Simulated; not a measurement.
# Sn5Lu5Au5, r2SCAN: a self-consistent calculation at fixed positions

Program: an electronic-structure code (development build), plane waves with its own PAW datasets. The cell is a slab in vacuum. It was generated, and needn't be a real material.

## Input

Lengths are in Å, energies in eV and positions fractional. Keys for the starting density, mixing and convergence are left out.

```yaml
crystal:
  lattice:
    - [4.770086, 0.0, 0.0]
    - [2.34157, -4.0416, 0.0]
    - [0.0, 0.0, 35.26124106]
  atoms:
    - { symbol: Sn, position: [0.222218, 0.252749, 0.29390905] }
    - { symbol: Sn, position: [0.486264, 0.640234, 0.39903552] }
    - { symbol: Sn, position: [0.771184, 0.040035, 0.5114012] }
    - { symbol: Sn, position: [0.017003, 0.454029, 0.6205953] }
    - { symbol: Sn, position: [0.364534, 0.808315, 0.72954089] }
    - { symbol: Lu, position: [0.525216, 0.528199, 0.24105788] }
    - { symbol: Lu, position: [0.818181, 0.930071, 0.34457308] }
    - { symbol: Lu, position: [0.125802, 0.296816, 0.45783559] }
    - { symbol: Lu, position: [0.399861, 0.713516, 0.56836618] }
    - { symbol: Lu, position: [0.716923, 0.115062, 0.67515571] }
    - { symbol: Au, position: [0.51972, 0.532156, 0.32365913] }
    - { symbol: Au, position: [0.817257, 0.955527, 0.42965457] }
    - { symbol: Au, position: [0.109984, 0.35219, 0.5404918] }
    - { symbol: Au, position: [0.408971, 0.778817, 0.65128762] }
    - { symbol: Au, position: [0.669446, 0.157194, 0.75894212] }
kpoints:
  mp_grid: { grid: [4, 5, 1], shift: [0.0, 0.0, 0.0] }
magnetization:
  spin_polarized: false
scf:
  occupations: { method: cold, width: 0.2293 }
  lower_state_search: "off"
hamiltonian:
  pseudopotentials: { kind: paw }
  xc: r2scan
efield:
  axis: 3
  dipole_correction: true
basis:
  ecutwfc: 500
```

## Result

- Free energy: -169735.9137 eV per cell, -11315.7276 eV per atom (its zero depends on the PAW datasets)
- Energy extrapolated to zero smearing: -169735.9116 eV per cell
- Valence electrons: 290
- k-points at the start of the run: 11
- Spin: not polarised

Electrons near each atom are the smooth valence density's integral over a sphere (radii in Å: Sn 1.40, Lu 1.40, Au 1.40). The spheres may overlap, only waves up to 11 Å⁻¹ are summed, and the values aren't ionic charges.

| Atom | Electrons |
|---|---|
| Sn 1 | 12.38 |
| Sn 2 | 12.30 |
| Sn 3 | 12.29 |
| Sn 4 | 12.33 |
| Sn 5 | 12.19 |
| Lu 6 | 22.61 |
| Lu 7 | 22.93 |
| Lu 8 | 22.80 |
| Lu 9 | 22.83 |
| Lu 10 | 22.83 |
| Au 11 | 18.19 |
| Au 12 | 18.00 |
| Au 13 | 18.04 |
| Au 14 | 18.08 |
| Au 15 | 17.75 |

Long-wave Fourier components of the smooth valence density, as its integral over the cell times exp(-iG·r), in electrons:

| h k l | d, Å | Re | Im |
|---|---|---|---|
| 0 0 1 | 35.261 | -165 | -2.69 |
| 0 0 2 | 17.631 | -25.1 | -0.11 |
| 0 0 3 | 11.754 | 49.6 | 3.24 |
| 0 0 4 | 8.815 | 17.1 | -2.28 |
| 0 0 5 | 7.052 | -19.4 | 0.01 |
| 0 0 6 | 5.877 | -7.14 | 1.82 |
| 0 0 7 | 5.037 | 0.75 | -2.03 |
| 0 0 8 | 4.408 | -21.3 | -4.63 |
| 1 0 0 | 4.127 | -37.5 | 15.8 |
| 1 0 1 | 4.099 | -3.21 | 1.61 |
| 1 0 -1 | 4.099 | -8.71 | 2.57 |
| 1 1 0 | 4.089 | 35.0 | 3.89 |
| 1 1 1 | 4.061 | 4.87 | 0.87 |
| 1 1 -1 | 4.061 | 0.41 | 2.51 |

This state isn't known to be the ground state.
